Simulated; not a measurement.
# VK3O8C, r2SCAN: a self-consistent calculation at fixed positions

Program: an electronic-structure code (development build), plane waves with its own PAW datasets. The cell is strained, with displaced atoms. It was generated, and needn't be a real material.

## Input

Lengths are in Å, energies in eV and positions fractional. Keys for the starting density, mixing and convergence are left out.

```yaml
crystal:
  lattice:
    - [4.57285175, 4.69850144, 0.03185524]
    - [4.58978265, -4.71489147, 0.00213228]
    - [3.07870012, -0.02057541, -4.77785524]
  atoms:
    - { symbol: V, position: [0.4115395, 0.41574425, 0.79465317] }
    - { symbol: K, position: [0.00984714, 0.00708826, 0.70588777] }
    - { symbol: K, position: [0.76695852, 0.33518977, 0.15833061] }
    - { symbol: K, position: [0.33082296, 0.76625823, 0.15917085] }
    - { symbol: O, position: [0.3102444, 0.31140072, 0.13894432] }
    - { symbol: O, position: [0.65206535, 0.6655282, 0.726622] }
    - { symbol: O, position: [0.66063071, 0.66637031, 0.3321838] }
    - { symbol: O, position: [0.91582154, 0.91702141, 0.31261125] }
    - { symbol: O, position: [0.44088652, 0.16141835, 0.708797] }
    - { symbol: O, position: [0.16913179, 0.44867204, 0.70867238] }
    - { symbol: O, position: [0.65201464, 0.23613502, 0.71927272] }
    - { symbol: O, position: [0.2334939, 0.64079487, 0.73211748] }
    - { symbol: C, position: [0.75807681, 0.74949819, 0.45480897] }
kpoints:
  mp_grid: { grid: [3, 3, 4], shift: [0.0, 0.5, 0.5] }
magnetization:
  spin_polarized: false
scf:
  occupations: { method: fermi_dirac }
  lower_state_search: "off"
hamiltonian:
  pseudopotentials: { kind: paw }
  xc: r2scan
basis:
  ecutwfc: 500
```

## Result

- Free energy: -12347.1717 eV per cell, -949.7824 eV per atom (its zero depends on the PAW datasets)
- Energy extrapolated to zero smearing: -12347.1717 eV per cell
- Valence electrons: 92
- k-points at the start of the run: 18
- Spin: not polarised

Electrons near each atom are the smooth valence density's integral over a sphere (radii in Å: V 1.40, K 1.40, O 0.95, C 1.06). The spheres may overlap, only waves up to 11 Å⁻¹ are summed, and the values aren't ionic charges.

| Atom | Electrons |
|---|---|
| V 1 | 14.06 |
| K 2 | 7.81 |
| K 3 | 7.83 |
| K 4 | 7.83 |
| O 5 | 5.69 |
| O 6 | 5.96 |
| O 7 | 5.90 |
| O 8 | 5.99 |
| O 9 | 5.68 |
| O 10 | 5.84 |
| O 11 | 5.65 |
| O 12 | 5.80 |
| C 13 | 5.82 |

Long-wave Fourier components of the smooth valence density, as the integral over the cell of the density times exp(-iG·r), in electrons:

| h k l | d, Å | Re | Im |
|---|---|---|---|
| 1 0 0 | 5.971 | -13.4 | -3.08 |
| 0 1 0 | 5.968 | -13.5 | -2.15 |
| 0 1 1 | 4.864 | 5.85 | -16.8 |
| 1 0 1 | 4.834 | 6.93 | -17.5 |
| 0 0 1 | 4.789 | -0.76 | 16.5 |
| 1 -1 0 | 4.707 | 18.3 | 0.82 |
| 1 1 1 | 4.367 | -13.1 | 2.06 |
| 1 1 0 | 3.860 | 11.9 | 12.6 |
| 1 -1 -1 | 3.368 | -6.19 | -4.33 |
| 1 -1 1 | 3.346 | -7.54 | 4.59 |
| 0 2 1 | 3.210 | 7.87 | 22.1 |
| 2 0 1 | 3.193 | 6.85 | 21.1 |
| 1 0 -1 | 3.154 | -15.1 | -0.57 |
| 0 1 -1 | 3.145 | -15.0 | -0.04 |

This state isn't known to be the ground state.
